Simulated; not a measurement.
# Cu2O6C2H4, PBE +U: a self-consistent calculation at fixed positions

Program: an electronic-structure code (development build), plane waves with its own PAW datasets. The cell is strained, with displaced atoms. It was generated, and needn't be a real material.

## Input

Lengths are in Å, energies in eV and positions fractional. Keys for the starting density, mixing and convergence are left out.

```yaml
crystal:
  lattice:
    - [3.34076, -0.003726, 0.036986]
    - [-0.006793, 6.056256, 0.033788]
    - [-1.439802, 0.04205, 6.850898]
  atoms:
    - { symbol: Cu, position: [0.491539, 0.509134, 0.509732], spin: 1.0 }
    - { symbol: Cu, position: [0.49277, 0.004791, 0.49268], spin: 1.0 }
    - { symbol: O, position: [0.104766, 0.75452, 0.437765] }
    - { symbol: O, position: [0.905784, 0.258185, 0.557167] }
    - { symbol: O, position: [0.415078, 0.432698, 0.217159] }
    - { symbol: O, position: [0.575453, 0.942779, 0.7811] }
    - { symbol: O, position: [0.594772, 0.548786, 0.762619] }
    - { symbol: O, position: [0.442438, 0.059423, 0.233127] }
    - { symbol: C, position: [0.434685, 0.257142, 0.137021] }
    - { symbol: C, position: [0.583693, 0.751336, 0.864406] }
    - { symbol: H, position: [0.401645, 0.262365, 0.997322] }
    - { symbol: H, position: [0.602404, 0.75779, 0.003075] }
    - { symbol: H, position: [0.074226, 0.749198, 0.329729] }
    - { symbol: H, position: [0.964085, 0.245649, 0.694647] }
kpoints:
  mp_grid: { grid: [6, 3, 3], shift: [0.0, 0.5, 0.0] }
magnetization:
  spin_polarized: true
scf:
  occupations: { method: fermi_dirac }
  lower_state_search: "off"
hamiltonian:
  pseudopotentials: { kind: paw }
  xc: pbe
  hubbard:
    projectors: all-electron-ortho-atomic
    sites: [{ species: Cu, l: d, u_eff: 6.31 }]
basis:
  ecutwfc: 420
```

## Result

- Free energy: -17210.2690 eV per cell, -1229.3049 eV per atom (its zero depends on the PAW datasets)
- Energy extrapolated to zero smearing: -17210.2690 eV per cell
- Valence electrons: 86
- k-points at the start of the run: 28
- Spin: collinear
- Total spin moment of the cell: about 2.0 μB

Electrons near each atom are the smooth valence density's integral over a sphere (radii in Å: Cu 1.40, O 0.95, C 1.06, H 0.66). The spheres may overlap, only waves up to 11 Å⁻¹ are summed, and the values aren't ionic charges. The spin moments are the program's own, from other spheres that don't overlap.

| Atom | Electrons | Spin moment, μB |
|---|---|---|
| Cu 1 | 19.10 | 0.66 |
| Cu 2 | 18.95 | 0.66 |
| O 3 | 6.08 | 0.03 |
| O 4 | 5.84 | 0.07 |
| O 5 | 6.01 | 0.03 |
| O 6 | 5.89 | 0.04 |
| O 7 | 5.80 | 0.07 |
| O 8 | 5.86 | 0.06 |
| C 9 | 5.52 | 0.00 |
| C 10 | 5.00 | 0.00 |
| H 11 | 1.05 | 0.00 |
| H 12 | 1.05 | 0.00 |
| H 13 | 1.87 | 0.00 |
| H 14 | 1.12 | 0.00 |

Long-wave Fourier components of the smooth valence density, as its integral over the cell times exp(-iG·r), in electrons:

| h k l | d, Å | Re | Im |
|---|---|---|---|
| 0 0 1 | 6.866 | -37.3 | 0.13 |
| 0 1 0 | 6.056 | -0.22 | -0.20 |
| 0 1 1 | 4.568 | -6.63 | -2.89 |
| 0 1 -1 | 4.516 | 6.76 | 1.54 |
| 0 0 2 | 3.433 | 19.4 | -0.46 |
| 1 0 0 | 3.277 | -42.8 | -0.93 |
| 1 0 -1 | 3.211 | 28.3 | 1.62 |
| 0 2 0 | 3.028 | 26.6 | -0.80 |
| 0 1 2 | 3.001 | -12.8 | 5.98 |
| 0 1 -2 | 2.972 | 12.7 | -4.22 |
| 1 1 0 | 2.882 | -0.59 | 0.30 |
| 1 -1 0 | 2.882 | -0.56 | -0.03 |
| 1 -1 -1 | 2.843 | 17.7 | -2.09 |
| 1 1 -1 | 2.830 | -19.5 | 0.03 |

This state isn't known to be the ground state.
